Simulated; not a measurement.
# S4LaInSr, PBE: a self-consistent calculation at fixed positions

Program: an electronic-structure code (development build), plane waves with its own PAW datasets. The cell is a known structure type with other elements put in, at an estimated volume. It was generated, and needn't be a real material.

## Input

Lengths are in Å, energies in eV and positions fractional. Keys for the starting density, mixing and convergence are left out.

```yaml
crystal:
  lattice:
    - [4.071749, 0.0, 0.0]
    - [-2.035875, 3.526239, 0.0]
    - [0.0, 0.0, 13.234485]
  atoms:
    - { symbol: S, position: [0.0, 0.0, 0.342] }
    - { symbol: S, position: [0.3333, 0.6667, 0.102] }
    - { symbol: La, position: [0.3333, 0.6667, 0.286] }
    - { symbol: In, position: [0.3333, 0.6667, 0.804] }
    - { symbol: Sr, position: [0.0, 0.0, 0.537] }
    - { symbol: S, position: [0.6667, 0.3333, 0.923] }
    - { symbol: S, position: [0.3333, 0.6667, 0.611] }
kpoints:
  mp_grid: { grid: [5, 5, 2], shift: [0.0, 0.0, 0.5] }
magnetization:
  spin_polarized: false
scf:
  occupations: { method: fermi_dirac, width: 0.0681 }
  lower_state_search: "off"
hamiltonian:
  pseudopotentials: { kind: paw }
  xc: pbe
basis:
  ecutwfc: 420
```

## Result

- Free energy: -19003.7841 eV per cell, -2714.8263 eV per atom (its zero depends on the PAW datasets)
- Energy extrapolated to zero smearing: -19003.7685 eV per cell
- Valence electrons: 58
- k-points at the start of the run: 15
- Spin: not polarised

Electrons near each atom are the smooth valence density's integral over a sphere (radii in Å: S 1.32, La 1.40, In 1.40, Sr 1.40). The spheres may overlap, only waves up to 11 Å⁻¹ are summed, and the values aren't ionic charges.

| Atom | Electrons |
|---|---|
| S 1 | 5.86 |
| S 2 | 5.19 |
| La 3 | 8.73 |
| In 4 | 11.26 |
| Sr 5 | 8.41 |
| S 6 | 4.96 |
| S 7 | 5.57 |

Long-wave Fourier components of the smooth valence density, as its integral over the cell times exp(-iG·r), in electrons:

| h k l | d, Å | Re | Im |
|---|---|---|---|
| 0 0 1 | 13.235 | -5.08 | 1.98 |
| 0 0 2 | 6.617 | -6.00 | 5.95 |
| 0 0 3 | 4.412 | -4.05 | 7.40 |
| 1 0 0 | 3.526 | -2.81 | -15.0 |
| 0 1 0 | 3.526 | -2.81 | 15.0 |
| 1 -1 0 | 3.526 | -2.83 | 15.0 |
| 1 0 1 | 3.407 | -7.87 | -2.92 |
| 1 0 -1 | 3.407 | -10.6 | 4.91 |
| 0 1 1 | 3.407 | -10.6 | -4.91 |
| 0 1 -1 | 3.407 | -7.87 | 2.92 |
| 1 -1 1 | 3.407 | -10.6 | -4.91 |
| 1 -1 -1 | 3.407 | -7.88 | 2.92 |
| 0 0 4 | 3.309 | -1.52 | -18.2 |
| 0 1 2 | 3.112 | 7.74 | -10.1 |

This state isn't known to be the ground state.
